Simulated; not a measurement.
# Ba6Cl4Ge4, PBE: a self-consistent calculation at fixed positions

Program: an electronic-structure code (development build), plane waves with its own PAW datasets. The cell is a slab in vacuum. It was generated, and needn't be a real material.

## Input

Lengths are in Å, energies in eV and positions fractional. Keys for the starting density, mixing and convergence are left out.

```yaml
crystal:
  lattice:
    - [4.245123, 0.0, 0.0]
    - [0.038817, 17.33045, 0.0]
    - [0.0, 0.0, 22.98312934]
  atoms:
    - { symbol: Ba, position: [0.740227, 0.099639, 0.51719463] }
    - { symbol: Ba, position: [0.251627, 0.252204, 0.41695479] }
    - { symbol: Cl, position: [0.748157, 0.377679, 0.4024864] }
    - { symbol: Cl, position: [0.253103, 0.969959, 0.52786108] }
    - { symbol: Cl, position: [0.753321, 0.264881, 0.50994781] }
    - { symbol: Cl, position: [0.260791, 0.083285, 0.41966805] }
    - { symbol: Ge, position: [0.75899, 0.372006, 0.48731719] }
    - { symbol: Ge, position: [0.252449, 0.977422, 0.44479377] }
    - { symbol: Ge, position: [0.755018, 0.664564, 0.43586063] }
    - { symbol: Ge, position: [0.250526, 0.683429, 0.49832876] }
    - { symbol: Ba, position: [0.756788, 0.546563, 0.58378105] }
    - { symbol: Ba, position: [0.258597, 0.288165, 0.5975136] }
    - { symbol: Ba, position: [0.755054, 0.854451, 0.53211265] }
    - { symbol: Ba, position: [0.247642, 0.493221, 0.40302021] }
kpoints:
  mp_grid: { grid: [4, 1, 1], shift: [0.5, 0.0, 0.0] }
magnetization:
  spin_polarized: false
scf:
  occupations: { method: fermi_dirac }
hamiltonian:
  pseudopotentials: { kind: paw }
  xc: pbe
basis:
  ecutwfc: 420
efield:
  axis: 3
  dipole_correction: true
  amplitude: -0.057
```

## Result

- Free energy: -57193.7690 eV per cell, -4085.2692 eV per atom (its zero depends on the PAW datasets)
- Energy extrapolated to zero smearing: -57193.5712 eV per cell
- Valence electrons: 144
- k-points at the start of the run: 2
- Spin: not polarised

Electrons near each atom are the smooth valence density's integral over a sphere (radii in Å: Ba 1.40, Cl 1.28, Ge 1.40). The spheres may overlap, only waves up to 11 Å⁻¹ are summed, and the values aren't ionic charges.

| Atom | Electrons |
|---|---|
| Ba 1 | 7.46 |
| Ba 2 | 7.48 |
| Cl 3 | 6.60 |
| Cl 4 | 6.65 |
| Cl 5 | 6.68 |
| Cl 6 | 6.57 |
| Ge 7 | 14.00 |
| Ge 8 | 14.02 |
| Ge 9 | 12.71 |
| Ge 10 | 12.76 |
| Ba 11 | 7.31 |
| Ba 12 | 7.39 |
| Ba 13 | 7.39 |
| Ba 14 | 7.40 |

Long-wave Fourier components of the smooth valence density, as its integral over the cell times exp(-iG·r), in electrons:

| h k l | d, Å | Re | Im |
|---|---|---|---|
| 0 0 1 | 22.983 | -131 | -14.0 |
| 0 1 0 | 17.330 | -9.03 | -11.7 |
| 0 1 1 | 13.837 | 4.71 | 10.1 |
| 0 1 -1 | 13.837 | 7.18 | 7.10 |
| 0 0 2 | 11.492 | 98.4 | 24.2 |
| 0 1 2 | 9.577 | 3.24 | -3.65 |
| 0 1 -2 | 9.577 | -0.46 | 1.13 |
| 0 2 0 | 8.665 | -0.04 | 0.06 |
| 0 2 1 | 8.108 | -1.13 | -3.99 |
| 0 2 -1 | 8.108 | 2.61 | 4.30 |
| 0 0 3 | 7.661 | -58.0 | -28.0 |
| 0 1 3 | 7.007 | -10.1 | -3.86 |
| 0 1 -3 | 7.007 | -7.15 | -8.65 |
| 0 2 2 | 6.919 | 1.08 | 6.04 |

This state isn't known to be the ground state.
